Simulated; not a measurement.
# Ni4Pr2, PBE +U: a self-consistent calculation at fixed positions

Program: an electronic-structure code (development build), plane waves with its own PAW datasets. The cell matches entry 1521762 of the Crystallography Open Database, at 1.002 times its volume per atom.

## Input

Lengths are in Å, energies in eV and positions fractional. Keys for the starting density, mixing and convergence are left out.

```yaml
crystal:
  lattice:
    - [0.0, 3.63784442, 3.63784442]
    - [3.63784442, 0.0, 3.63784442]
    - [3.63784442, 3.63784442, 0.0]
  atoms:
    - { symbol: Ni, position: [0.625, 0.625, 0.625] }
    - { symbol: Ni, position: [0.125, 0.625, 0.625] }
    - { symbol: Ni, position: [0.625, 0.625, 0.125] }
    - { symbol: Ni, position: [0.625, 0.125, 0.625] }
    - { symbol: Pr, position: [0.0, 0.0, 0.0] }
    - { symbol: Pr, position: [0.25, 0.25, 0.25] }
kpoints:
  mp_grid: { grid: [4, 4, 4], shift: [0.0, 0.0, 0.0] }
magnetization:
  spin_polarized: true
scf:
  occupations: { method: fermi_dirac, width: 0.1404 }
hamiltonian:
  pseudopotentials: { kind: paw }
  xc: pbe
  hubbard:
    projectors: all-electron-ortho-atomic
    sites:
      - { species: Ni, l: d, u: 5.26, j: 0.79 }
      - { species: Pr, l: f, u: 5.71, j: 0.69 }
basis:
  ecutwfc: 420
```

## Result

- Free energy: -37220.6591 eV per cell, -6203.4432 eV per atom (its zero depends on the PAW datasets)
- Energy extrapolated to zero smearing: -37220.5496 eV per cell
- Valence electrons: 98
- k-points at the start of the run: 36 (the crystal's symmetry wasn't imposed)
- Spin: collinear
- Total spin moment of the cell: about 4.2 μB

Electrons near each atom are the smooth valence density's integral over a sphere (radii in Å: Ni 1.38, Pr 1.40). The spheres may overlap, only waves up to 11 Å⁻¹ are summed, and the values aren't ionic charges. The spin moments are the program's own, from other spheres that don't overlap.

| Atom | Electrons | Spin moment, μB |
|---|---|---|
| Ni 1 | 17.79 | -0.04 |
| Ni 2 | 17.79 | -0.04 |
| Ni 3 | 17.79 | -0.04 |
| Ni 4 | 17.79 | -0.05 |
| Pr 5 | 10.61 | 2.05 |
| Pr 6 | 10.61 | 2.05 |

Long-wave Fourier components of the smooth valence density, as its integral over the cell times exp(-iG·r), in electrons:

| h k l | d, Å | Re | Im |
|---|---|---|---|
| 0 0 1 | 4.201 | -13.9 | 13.9 |
| 0 1 0 | 4.201 | -13.9 | 13.9 |
| 1 0 0 | 4.201 | -13.9 | 13.9 |
| 1 1 1 | 4.201 | -13.9 | -13.9 |
| 0 1 -1 | 2.572 | 8.66 | 0.00 |
| 1 0 -1 | 2.572 | 8.64 | 0.00 |
| 1 1 2 | 2.572 | 8.64 | 0.00 |
| 1 2 1 | 2.572 | 8.66 | 0.00 |
| 1 -1 0 | 2.572 | 8.66 | 0.00 |
| 2 1 1 | 2.572 | 8.64 | 0.00 |
| 0 1 2 | 2.194 | 19.1 | 19.1 |
| 0 2 1 | 2.194 | 19.1 | 19.1 |
| 1 0 2 | 2.194 | 19.1 | 19.1 |
| 1 1 -1 | 2.194 | 19.1 | -19.1 |

This state isn't known to be the ground state. An open f shell has many self-consistent states, and a run often ends in a higher one.
